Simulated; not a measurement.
# Si6Mn6Sc, r2SCAN: a self-consistent calculation at fixed positions

Program: an electronic-structure code (development build), plane waves with its own PAW datasets. The cell is a known structure type with other elements put in, then strained and with its atoms displaced. It was generated, and needn't be a real material.

## Input

Lengths are in Å, energies in eV and positions fractional. Keys for the starting density, mixing and convergence are left out.

```yaml
crystal:
  lattice:
    - [5.058705, 0.132375, -0.105126]
    - [-2.414712, 4.300301, 0.118008]
    - [-0.164502, 0.118252, 7.885963]
  atoms:
    - { symbol: Si, position: [0.021034, 0.030565, 0.18152] }
    - { symbol: Si, position: [0.031543, 0.995662, 0.863691] }
    - { symbol: Mn, position: [0.48469, 0.006507, 0.259475] }
    - { symbol: Mn, position: [0.511232, 0.447134, 0.253999] }
    - { symbol: Mn, position: [0.980703, 0.511162, 0.281161] }
    - { symbol: Mn, position: [0.950835, 0.492309, 0.723783] }
    - { symbol: Mn, position: [0.536677, 0.532766, 0.737078] }
    - { symbol: Mn, position: [0.442206, 0.966589, 0.74197] }
    - { symbol: Sc, position: [0.986451, 0.024356, 0.502184] }
    - { symbol: Si, position: [0.341931, 0.682118, 0.984325] }
    - { symbol: Si, position: [0.608122, 0.287959, 0.012384] }
    - { symbol: Si, position: [0.329886, 0.658043, 0.477999] }
    - { symbol: Si, position: [0.639118, 0.283936, 0.500874] }
kpoints:
  mp_grid: { grid: [4, 4, 3], shift: [0.0, 0.5, 0.5] }
magnetization:
  spin_polarized: false
scf:
  occupations: { method: fermi_dirac }
  lower_state_search: "off"
hamiltonian:
  pseudopotentials: { kind: paw }
  xc: r2scan
basis:
  ecutwfc: 500
```

## Result

- Free energy: -29398.2006 eV per cell, -2261.4000 eV per atom (its zero depends on the PAW datasets)
- Energy extrapolated to zero smearing: -29397.9842 eV per cell
- Valence electrons: 125
- k-points at the start of the run: 24
- Spin: not polarised

Electrons near each atom are the smooth valence density's integral over a sphere (radii in Å: Si 1.40, Mn 1.40, Sc 1.40). The spheres may overlap, only waves up to 11 Å⁻¹ are summed, and the values aren't ionic charges.

| Atom | Electrons |
|---|---|
| Si 1 | 3.52 |
| Si 2 | 3.36 |
| Mn 3 | 15.50 |
| Mn 4 | 15.48 |
| Mn 5 | 15.17 |
| Mn 6 | 14.99 |
| Mn 7 | 15.07 |
| Mn 8 | 15.19 |
| Sc 9 | 9.70 |
| Si 10 | 3.45 |
| Si 11 | 3.63 |
| Si 12 | 3.97 |
| Si 13 | 4.19 |

Long-wave Fourier components of the smooth valence density, as its integral over the cell times exp(-iG·r), in electrons:

| h k l | d, Å | Re | Im |
|---|---|---|---|
| 0 0 1 | 7.878 | -14.6 | -0.72 |
| 1 0 0 | 4.475 | -17.5 | 2.70 |
| 0 1 0 | 4.360 | -14.9 | -1.25 |
| 1 -1 0 | 4.272 | -17.3 | -12.7 |
| 0 0 2 | 3.939 | -56.5 | 0.41 |
| 1 0 -1 | 3.928 | -6.82 | -2.60 |
| 0 1 1 | 3.867 | -9.47 | 0.26 |
| 1 0 1 | 3.855 | -8.55 | -1.48 |
| 1 -1 -1 | 3.840 | 2.14 | -1.98 |
| 0 1 -1 | 3.765 | 7.16 | 1.67 |
| 1 -1 1 | 3.677 | -3.96 | -0.04 |
| 1 0 -2 | 2.989 | 23.0 | -3.72 |
| 1 -1 -2 | 2.974 | 23.1 | 15.5 |
| 0 1 2 | 2.970 | 22.2 | -1.09 |

This state isn't known to be the ground state.
